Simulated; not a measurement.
# Ge2As4Se8Br2, a composed functional: a self-consistent calculation at fixed positions

Program: an electronic-structure code (development build), plane waves with its own PAW datasets. The cell is a known structure type with other elements put in, then strained and with its atoms displaced. It was generated, and needn't be a real material.

## Input

Lengths are in Å, energies in eV and positions fractional. Keys for the starting density, mixing and convergence are left out.

```yaml
crystal:
  lattice:
    - [-0.018993, 3.898519, 0.013658]
    - [10.039192, -1.99855, -0.016727]
    - [-4.591569, 1.935899, -10.138393]
  atoms:
    - { symbol: Ge, position: [0.344014, 0.114298, 0.449252] }
    - { symbol: Ge, position: [0.660403, 0.887249, 0.560121] }
    - { symbol: As, position: [0.038547, 0.315009, 0.222917] }
    - { symbol: As, position: [0.953758, 0.685786, 0.776743] }
    - { symbol: As, position: [0.290351, 0.685878, 0.096767] }
    - { symbol: As, position: [0.705588, 0.315511, 0.908915] }
    - { symbol: Se, position: [0.220535, 0.074338, 0.65238] }
    - { symbol: Se, position: [0.811109, 0.921395, 0.342955] }
    - { symbol: Se, position: [0.685419, 0.504053, 0.1391] }
    - { symbol: Se, position: [0.315993, 0.495463, 0.857778] }
    - { symbol: Se, position: [0.474964, 0.134093, 0.208462] }
    - { symbol: Se, position: [0.55579, 0.866619, 0.788626] }
    - { symbol: Se, position: [0.110573, 0.172154, 0.983532] }
    - { symbol: Se, position: [0.895678, 0.82387, 0.024239] }
    - { symbol: Br, position: [0.917283, 0.325176, 0.53361] }
    - { symbol: Br, position: [0.123934, 0.671017, 0.462384] }
kpoints:
  mp_grid: { grid: [5, 2, 2], shift: [0.0, 0.0, 0.5] }
magnetization:
  spin_polarized: false
scf:
  occupations: { method: fermi_dirac }
  lower_state_search: "off"
hamiltonian:
  pseudopotentials: { kind: paw }
  xc: { exchange: { slater: 0.9, rpw86: 0.1 }, correlation: pbe }
total_charge: 1
basis:
  ecutwfc: 420
```

## Result

- Free energy: -75634.9202 eV per cell, -4727.1825 eV per atom (its zero depends on the PAW datasets)
- Energy extrapolated to zero smearing: -75634.8317 eV per cell
- Valence electrons: 229
- k-points at the start of the run: 10
- Spin: not polarised

Electrons near each atom are the smooth valence density's integral over a sphere (radii in Å: Ge 1.40, As 1.40, Se 1.40, Br 1.40). The spheres may overlap, only waves up to 11 Å⁻¹ are summed, and the values aren't ionic charges.

| Atom | Electrons |
|---|---|
| Ge 1 | 12.70 |
| Ge 2 | 12.71 |
| As 3 | 13.70 |
| As 4 | 13.65 |
| As 5 | 13.64 |
| As 6 | 13.65 |
| Se 7 | 14.92 |
| Se 8 | 14.87 |
| Se 9 | 14.81 |
| Se 10 | 14.76 |
| Se 11 | 14.75 |
| Se 12 | 14.77 |
| Se 13 | 14.81 |
| Se 14 | 14.80 |
| Br 15 | 5.91 |
| Br 16 | 5.91 |

Long-wave Fourier components of the smooth valence density, as its integral over the cell times exp(-iG·r), in electrons:

| h k l | d, Å | Re | Im |
|---|---|---|---|
| 0 0 1 | 10.150 | 31.1 | -0.59 |
| 0 1 0 | 9.144 | 22.4 | 0.35 |
| 0 1 -1 | 8.834 | -19.0 | -0.45 |
| 0 1 1 | 5.724 | -56.6 | 0.26 |
| 0 1 -2 | 5.498 | 2.74 | -0.29 |
| 0 0 2 | 5.075 | 0.47 | -3.32 |
| 0 2 -1 | 5.010 | -14.6 | -1.44 |
| 0 2 0 | 4.572 | -12.1 | 0.17 |
| 0 2 -2 | 4.417 | 5.71 | -2.19 |
| 0 1 2 | 3.821 | 12.5 | -3.85 |
| 1 -1 1 | 3.811 | 2.47 | 0.48 |
| 1 0 0 | 3.803 | 3.03 | 1.06 |
| 0 1 -3 | 3.707 | -11.7 | -0.70 |
| 1 -1 0 | 3.703 | 13.4 | -1.03 |

This state isn't known to be the ground state.
